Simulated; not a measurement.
# O2Sb4Ba4Mn4, PBE +U: a self-consistent calculation at fixed positions

Program: an electronic-structure code (development build), plane waves with its own PAW datasets. The cell matches entry 7221468 of the Crystallography Open Database, at 1.021 times its volume per atom.

## Input

Lengths are in Å, energies in eV and positions fractional. Keys for the starting density, mixing and convergence are left out.

```yaml
crystal:
  lattice:
    - [4.74289809, 0.0, 0.0]
    - [-2.37144905, 4.10747058, 0.0]
    - [0.0, 0.0, 20.17997404]
  atoms:
    - { symbol: O, position: [0.3333, 0.6667, 0.75], spin: 0.0 }
    - { symbol: O, position: [0.6666, 0.3333, 0.25], spin: 0.0 }
    - { symbol: Sb, position: [0.3333, 0.6667, 0.3873], spin: 0.0 }
    - { symbol: Sb, position: [0.6666, 0.3333, 0.8873], spin: 0.0 }
    - { symbol: Sb, position: [0.3333, 0.6667, 0.1127], spin: 0.0 }
    - { symbol: Sb, position: [0.6667, 0.3334, 0.6127], spin: 0.0 }
    - { symbol: Ba, position: [0.0, 0.0, 0.25], spin: 0.0 }
    - { symbol: Ba, position: [0.0, 0.0, 0.75], spin: 0.0 }
    - { symbol: Ba, position: [0.0, 0.0, 0.0], spin: 0.0 }
    - { symbol: Ba, position: [0.0, 0.0, 0.5], spin: 0.0 }
    - { symbol: Mn, position: [0.3333, 0.6667, 0.6495], spin: 4.5 }
    - { symbol: Mn, position: [0.6666, 0.3333, 0.1495], spin: 4.5 }
    - { symbol: Mn, position: [0.3333, 0.6667, 0.8505], spin: -4.5 }
    - { symbol: Mn, position: [0.6667, 0.3334, 0.3505], spin: -4.5 }
kpoints:
  mp_grid: { grid: [5, 5, 1], shift: [0.0, 0.0, 0.5] }
magnetization:
  spin_polarized: true
scf:
  occupations: { method: fermi_dirac, width: 0.0426 }
hamiltonian:
  pseudopotentials: { kind: paw }
  xc: pbe
  hubbard:
    projectors: all-electron-ortho-atomic
    sites: [{ species: Mn, l: d, u_eff: 1.37 }]
basis:
  ecutwfc: 420
```

## Result

- Free energy: -66473.8763 eV per cell, -4748.1340 eV per atom (its zero depends on the PAW datasets)
- Energy extrapolated to zero smearing: -66473.8759 eV per cell
- Valence electrons: 172
- k-points at the start of the run: 13
- Spin: collinear
- Total spin moment of the cell: about 0.0 μB

Electrons near each atom are the smooth valence density's integral over a sphere (radii in Å: O 0.95, Sb 1.40, Ba 1.40, Mn 1.40). The spheres may overlap, only waves up to 11 Å⁻¹ are summed, and the values aren't ionic charges. The spin moments are the program's own, from other spheres that don't overlap.

| Atom | Electrons | Spin moment, μB |
|---|---|---|
| O 1 | 5.64 | 0.00 |
| O 2 | 5.64 | 0.00 |
| Sb 3 | 13.22 | 0.01 |
| Sb 4 | 13.22 | 0.01 |
| Sb 5 | 13.22 | -0.01 |
| Sb 6 | 13.22 | -0.01 |
| Ba 7 | 7.38 | 0.00 |
| Ba 8 | 7.38 | 0.00 |
| Ba 9 | 7.35 | 0.00 |
| Ba 10 | 7.35 | 0.00 |
| Mn 11 | 14.06 | 3.74 |
| Mn 12 | 14.06 | 3.74 |
| Mn 13 | 14.06 | -3.74 |
| Mn 14 | 14.06 | -3.74 |

Long-wave Fourier components of the smooth valence density, as its integral over the cell times exp(-iG·r), in electrons:

| h k l | d, Å | Re | Im |
|---|---|---|---|
| 0 0 2 | 10.090 | -20.5 | 0.00 |
| 0 0 4 | 5.045 | -51.6 | 0.00 |
| 0 1 0 | 4.107 | -30.2 | 0.01 |
| 1 -1 0 | 4.107 | -30.2 | -0.02 |
| 1 0 0 | 4.107 | -30.2 | -0.01 |
| 0 1 1 | 4.025 | -17.5 | 0.00 |
| 0 1 -1 | 4.025 | 17.5 | -0.01 |
| 1 -1 1 | 4.025 | -17.5 | 0.00 |
| 1 -1 -1 | 4.025 | 17.5 | 0.00 |
| 1 0 1 | 4.025 | 17.5 | 0.00 |
| 1 0 -1 | 4.025 | -17.5 | -0.01 |
| 0 1 2 | 3.804 | 8.77 | 0.00 |
| 0 1 -2 | 3.804 | 8.77 | 0.00 |
| 1 -1 2 | 3.804 | 8.77 | 0.00 |

This state isn't known to be the ground state.
